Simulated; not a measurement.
# O12Ti4Co4, r2SCAN: a self-consistent calculation at fixed positions

Program: an electronic-structure code (development build), plane waves with its own PAW datasets. The cell is strained, with displaced atoms. It was generated, and needn't be a real material.

## Input

Lengths are in Å, energies in eV and positions fractional. Keys for the starting density, mixing and convergence are left out.

```yaml
crystal:
  lattice:
    - [-3.279436, -4.456464, -0.043098]
    - [0.004923, 2.78848, -4.117404]
    - [4.763686, -6.042245, -4.160408]
  atoms:
    - { symbol: O, position: [0.255956, 0.995341, 0.78285] }
    - { symbol: O, position: [0.275087, 0.507047, 0.277595] }
    - { symbol: O, position: [0.264098, 0.930391, 0.112022] }
    - { symbol: O, position: [0.281196, 0.438367, 0.606979] }
    - { symbol: O, position: [0.279264, 0.470834, 0.979217] }
    - { symbol: O, position: [0.273044, 0.979018, 0.478095] }
    - { symbol: O, position: [0.749537, 0.506208, 0.716632] }
    - { symbol: O, position: [0.741065, 0.988877, 0.224464] }
    - { symbol: O, position: [0.730858, 0.568928, 0.391616] }
    - { symbol: O, position: [0.717036, 0.068127, 0.893402] }
    - { symbol: O, position: [0.730983, 0.031458, 0.528682] }
    - { symbol: O, position: [0.734059, 0.550832, 0.0144] }
    - { symbol: Ti, position: [0.55916, 0.277027, 0.570156], spin: 1.0 }
    - { symbol: Ti, position: [0.573164, 0.774679, 0.069459], spin: 1.0 }
    - { symbol: Ti, position: [0.443432, 0.216495, 0.931405], spin: 1.0 }
    - { symbol: Ti, position: [0.440155, 0.726759, 0.420877], spin: 1.0 }
    - { symbol: Co, position: [0.927811, 0.473665, 0.170721], spin: 3.0 }
    - { symbol: Co, position: [0.924984, 0.967248, 0.677146], spin: 3.0 }
    - { symbol: Co, position: [0.068587, 0.03028, 0.323198], spin: 3.0 }
    - { symbol: Co, position: [0.063669, 0.530496, 0.82074], spin: 3.0 }
kpoints:
  mp_grid: { grid: [4, 4, 2], shift: [0.0, 0.0, 0.5] }
magnetization:
  spin_polarized: true
scf:
  occupations: { method: fermi_dirac }
hamiltonian:
  pseudopotentials: { kind: paw }
  xc: r2scan
basis:
  ecutwfc: 500
```

## Result

- Free energy: -37383.6265 eV per cell, -1869.1813 eV per atom (its zero depends on the PAW datasets)
- Energy extrapolated to zero smearing: -37383.6246 eV per cell
- Valence electrons: 188
- k-points at the start of the run: 16
- Spin: collinear
- Total spin moment of the cell: about 12.0 μB

Electrons near each atom are the smooth valence density's integral over a sphere (radii in Å: O 0.95, Ti 1.40, Co 1.39). The spheres may overlap, only waves up to 11 Å⁻¹ are summed, and the values aren't ionic charges. The spin moments are the program's own, from other spheres that don't overlap.

| Atom | Electrons | Spin moment, μB |
|---|---|---|
| O 1 | 5.77 | 0.08 |
| O 2 | 5.80 | 0.06 |
| O 3 | 5.79 | 0.08 |
| O 4 | 5.78 | 0.07 |
| O 5 | 5.80 | 0.07 |
| O 6 | 5.82 | 0.07 |
| O 7 | 5.78 | 0.10 |
| O 8 | 5.80 | 0.07 |
| O 9 | 5.79 | 0.08 |
| O 10 | 5.82 | 0.06 |
| O 11 | 5.81 | 0.07 |
| O 12 | 5.89 | 0.06 |
| Ti 13 | 12.20 | 0.04 |
| Ti 14 | 12.51 | 0.03 |
| Ti 15 | 12.22 | 0.04 |
| Ti 16 | 12.20 | 0.04 |
| Co 17 | 16.18 | 2.55 |
| Co 18 | 16.35 | 2.52 |
| Co 19 | 16.33 | 2.55 |
| Co 20 | 16.29 | 2.55 |

Long-wave Fourier components of the smooth valence density, as the integral over the cell of the density times exp(-iG·r), in electrons:

| h k l | d, Å | Re | Im |
|---|---|---|---|
| 0 0 1 | 8.425 | 0.56 | 0.04 |
| 1 0 0 | 4.771 | 10.8 | 2.17 |
| 1 0 1 | 4.732 | -0.76 | 1.67 |
| 0 1 0 | 4.414 | 0.45 | 2.33 |
| 1 -1 0 | 4.406 | 1.55 | -1.50 |
| 0 0 2 | 4.213 | -6.96 | -0.31 |
| 0 1 1 | 4.136 | -9.10 | 0.76 |
| 1 -1 1 | 4.109 | -10.4 | -2.81 |
| 1 0 -1 | 3.743 | 1.47 | -0.17 |
| 1 -1 -1 | 3.727 | -27.6 | 1.18 |
| 0 1 -1 | 3.717 | -31.3 | 1.33 |
| 1 0 2 | 3.687 | -28.7 | -0.93 |
| 0 1 2 | 3.266 | -0.47 | -0.50 |
| 1 -1 2 | 3.243 | 0.42 | -1.75 |

This state isn't known to be the ground state.
